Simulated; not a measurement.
# Zn2Se2, r2SCANh: a self-consistent calculation at fixed positions

Program: an electronic-structure code (development build), plane waves with its own PAW datasets. The cell is a known structure type with other elements put in, then strained and with its atoms displaced. It was generated, and needn't be a real material.

## Input

Lengths are in Å, energies in eV and positions fractional. Keys for the starting density, mixing and convergence are left out.

```yaml
crystal:
  lattice:
    - [4.214449, 0.139879, -0.047617]
    - [-1.986085, 3.604687, 0.025284]
    - [-0.077561, 0.002774, 6.825347]
  atoms:
    - { symbol: Zn, position: [0.347638, 0.691993, 0.987825] }
    - { symbol: Zn, position: [0.675069, 0.319545, 0.498329] }
    - { symbol: Se, position: [0.318829, 0.668125, 0.36686] }
    - { symbol: Se, position: [0.696073, 0.343011, 0.870685] }
kpoints:
  mp_grid: { grid: [3, 3, 2], shift: [0, 0, 0] }
magnetization:
  spin_polarized: false
scf:
  occupations: { method: fermi_dirac, width: 0.0266 }
hamiltonian:
  pseudopotentials: { kind: paw }
  xc: r2scanh
basis:
  ecutwfc: 500
```

## Result

The hybrid ran on the mesh above. Its free energy and density were then corrected to a 5×5×3 mesh, by adding the change that an r2SCAN run showed between the two meshes.

- Free energy: -17608.8985 eV per cell, -4402.2246 eV per atom (its zero depends on the PAW datasets)
- Valence electrons: 56
- k-points at the start of the run: 10
- Spin: not polarised

Electrons near each atom are the smooth valence density's integral over a sphere (radii in Å: Zn 1.40, Se 1.40). The spheres may overlap, only waves up to 11 Å⁻¹ are summed, and the values aren't ionic charges.

| Atom | Electrons |
|---|---|
| Zn 1 | 11.05 |
| Zn 2 | 11.03 |
| Se 3 | 15.05 |
| Se 4 | 15.09 |

Long-wave Fourier components of the smooth valence density, as its integral over the cell times exp(-iG·r), in electrons:

| h k l | d, Å | Re | Im |
|---|---|---|---|
| 0 0 1 | 6.824 | 0.21 | 0.46 |
| 1 0 0 | 3.758 | -18.9 | 1.12 |
| 0 1 0 | 3.669 | -20.0 | 0.71 |
| 1 -1 0 | 3.550 | -25.0 | 0.54 |
| 0 0 2 | 3.412 | 15.9 | 25.1 |
| 1 0 -1 | 3.319 | 14.7 | -0.93 |
| 1 0 1 | 3.265 | -15.5 | -0.04 |
| 0 1 1 | 3.234 | 13.6 | 2.19 |
| 0 1 -1 | 3.229 | -13.6 | 3.41 |
| 1 -1 -1 | 3.175 | -12.5 | 2.01 |
| 1 -1 1 | 3.123 | 12.8 | 1.29 |
| 1 0 -2 | 2.551 | -7.70 | 9.03 |
| 1 0 2 | 2.502 | -6.74 | -6.85 |
| 0 1 2 | 2.501 | -6.36 | -10.6 |

This state isn't known to be the ground state.
